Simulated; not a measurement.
# S4Nb2Sn2, PBE: a self-consistent calculation at fixed positions

Program: an electronic-structure code (development build), plane waves with its own PAW datasets. The cell matches entry 1524323 of the Crystallography Open Database, at 1.035 times its volume per atom.

## Input

Lengths are in Å, energies in eV and positions fractional. Keys for the starting density, mixing and convergence are left out.

```yaml
crystal:
  lattice:
    - [3.362317, 0.0, 0.0]
    - [-1.681158, 2.911853, 0.0]
    - [0.0, 0.0, 17.57023]
  atoms:
    - { symbol: S, position: [0.0, 0.0, 0.16] }
    - { symbol: S, position: [0.0, 0.0, 0.66] }
    - { symbol: S, position: [0.0, 0.0, 0.34] }
    - { symbol: S, position: [0.0, 0.0, 0.84] }
    - { symbol: Nb, position: [0.3333, 0.6667, 0.25], spin: 1, spin_axis: [0.0, 0.0, 1.0] }
    - { symbol: Nb, position: [0.6666, 0.3333, 0.75], spin: -1, spin_axis: [0.0, 0.0, 1.0] }
    - { symbol: Sn, position: [0.0, 0.0, 0.0] }
    - { symbol: Sn, position: [0.0, 0.0, 0.5] }
kpoints:
  mp_grid: { grid: [6, 6, 1], shift: [0.0, 0.0, 0.0] }
magnetization:
  noncollinear: true
  spin_orbit: false
scf:
  occupations: { method: cold, width: 0.0224 }
hamiltonian:
  pseudopotentials: { kind: paw }
  xc: pbe
basis:
  ecutwfc: 420
```

## Result

- Free energy: -24768.4549 eV per cell, -3096.0569 eV per atom (its zero depends on the PAW datasets)
- Energy extrapolated to zero smearing: -24768.4547 eV per cell
- Valence electrons: 78
- k-points at the start of the run: 36 (the crystal's symmetry wasn't imposed)
- Spin: spinor wavefunctions
- Total spin moment of the cell: about (0.1, 0.0, -0.4) μB

Electrons near each atom are the smooth valence density's integral over a sphere (radii in Å: S 1.32, Nb 1.40, Sn 1.40). The spheres may overlap, only waves up to 11 Å⁻¹ are summed, and the values aren't ionic charges. The spin moments are the program's own, under a smooth weight round each atom that overlaps its neighbours', so an atom can show some of a neighbour's spin and they needn't add up to the total.

| Atom | Electrons | Spin moment (x, y, z), μB |
|---|---|---|
| S 1 | 5.46 | 0.00, 0.00, -0.01 |
| S 2 | 5.46 | 0.00, 0.00, -0.01 |
| S 3 | 5.46 | 0.00, 0.00, -0.01 |
| S 4 | 5.46 | 0.00, 0.00, -0.01 |
| Nb 5 | 11.43 | 0.01, 0.00, -0.04 |
| Nb 6 | 11.43 | 0.01, 0.00, -0.04 |
| Sn 7 | 12.06 | 0.01, 0.00, -0.04 |
| Sn 8 | 12.07 | 0.01, 0.00, -0.04 |

Long-wave Fourier components of the smooth valence density, as its integral over the cell times exp(-iG·r), in electrons:

| h k l | d, Å | Re | Im |
|---|---|---|---|
| 0 0 2 | 8.785 | -7.27 | 0.00 |
| 0 0 4 | 4.393 | 29.1 | 0.00 |
| 0 0 6 | 2.928 | 12.8 | 0.00 |
| 0 1 0 | 2.912 | 19.1 | 0.00 |
| 1 0 0 | 2.912 | 19.1 | 0.00 |
| 1 -1 0 | 2.912 | 19.1 | 0.00 |
| 0 1 1 | 2.873 | 11.1 | 0.00 |
| 0 1 -1 | 2.873 | -11.1 | 0.00 |
| 1 0 1 | 2.873 | -11.1 | 0.00 |
| 1 0 -1 | 2.873 | 11.1 | 0.00 |
| 1 -1 1 | 2.873 | 11.1 | 0.00 |
| 1 -1 -1 | 2.873 | -11.1 | 0.00 |
| 0 1 2 | 2.764 | 17.3 | 0.00 |
| 0 1 -2 | 2.764 | 17.3 | 0.00 |

This state isn't known to be the ground state.
